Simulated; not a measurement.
# Zr6Ga4, r2SCAN with spin-orbit coupling: a self-consistent calculation at fixed positions

Program: an electronic-structure code (development build), plane waves with its own PAW datasets. The cell is a known structure type with other elements put in, at an estimated volume. It was generated, and needn't be a real material.

## Input

Lengths are in Å, energies in eV and positions fractional. Keys for the starting density, mixing and convergence are left out.

```yaml
crystal:
  lattice:
    - [7.053108, 0.0, 0.0]
    - [0.0, 7.053108, 0.0]
    - [0.0, 0.0, 3.724041]
  atoms:
    - { symbol: Zr, position: [0.0, 0.0, 0.0] }
    - { symbol: Zr, position: [0.5, 0.5, 0.0] }
    - { symbol: Ga, position: [0.3827, 0.8827, 0.0] }
    - { symbol: Ga, position: [0.1173, 0.3827, 0.0] }
    - { symbol: Ga, position: [0.6173, 0.1173, 0.0] }
    - { symbol: Ga, position: [0.8827, 0.6173, 0.0] }
    - { symbol: Zr, position: [0.1768, 0.6768, 0.5] }
    - { symbol: Zr, position: [0.3232, 0.1768, 0.5] }
    - { symbol: Zr, position: [0.8232, 0.3232, 0.5] }
    - { symbol: Zr, position: [0.6768, 0.8232, 0.5] }
kpoints:
  mp_grid: { grid: [3, 3, 5], shift: [0.0, 0.0, 0.0] }
magnetization:
  noncollinear: true
  spin_orbit: true
scf:
  occupations: { method: fermi_dirac }
hamiltonian:
  pseudopotentials: { kind: paw_fr }
  xc: r2scan
basis:
  ecutwfc: 500
```

## Result

- Free energy: -40296.9241 eV per cell, -4029.6924 eV per atom (its zero depends on the PAW datasets)
- Energy extrapolated to zero smearing: -40296.7570 eV per cell
- Valence electrons: 124
- k-points at the start of the run: 9
- Spin: spinor wavefunctions, with every site's spin moment under 0.01 μB

Electrons near each atom are the smooth valence density's integral over a sphere (radii in Å: Zr 1.40, Ga 1.40). The spheres may overlap, only waves up to 11 Å⁻¹ are summed, and the values aren't ionic charges.

| Atom | Electrons |
|---|---|
| Zr 1 | 10.00 |
| Zr 2 | 10.00 |
| Ga 3 | 12.60 |
| Ga 4 | 12.60 |
| Ga 5 | 12.60 |
| Ga 6 | 12.60 |
| Zr 7 | 10.04 |
| Zr 8 | 10.04 |
| Zr 9 | 10.04 |
| Zr 10 | 10.04 |

Long-wave Fourier components of the smooth valence density, as its integral over the cell times exp(-iG·r), in electrons:

| h k l | d, Å | Re | Im |
|---|---|---|---|
| 1 1 0 | 4.987 | -13.7 | 0.00 |
| 1 -1 0 | 4.987 | -13.7 | 0.00 |
| 0 0 1 | 3.724 | 25.9 | 0.00 |
| 0 2 0 | 3.527 | 0.81 | 0.00 |
| 2 0 0 | 3.527 | 0.81 | 0.00 |
| 1 2 0 | 3.154 | 7.37 | 0.00 |
| 1 -2 0 | 3.154 | -7.37 | 0.00 |
| 2 1 0 | 3.154 | -7.37 | 0.00 |
| 2 -1 0 | 3.154 | 7.37 | 0.00 |
| 1 1 1 | 2.984 | -3.64 | 0.00 |
| 1 1 -1 | 2.984 | -3.64 | 0.00 |
| 1 -1 1 | 2.984 | -3.64 | 0.00 |
| 1 -1 -1 | 2.984 | -3.64 | 0.00 |
| 0 2 1 | 2.561 | 24.2 | 0.00 |

This state isn't known to be the ground state.
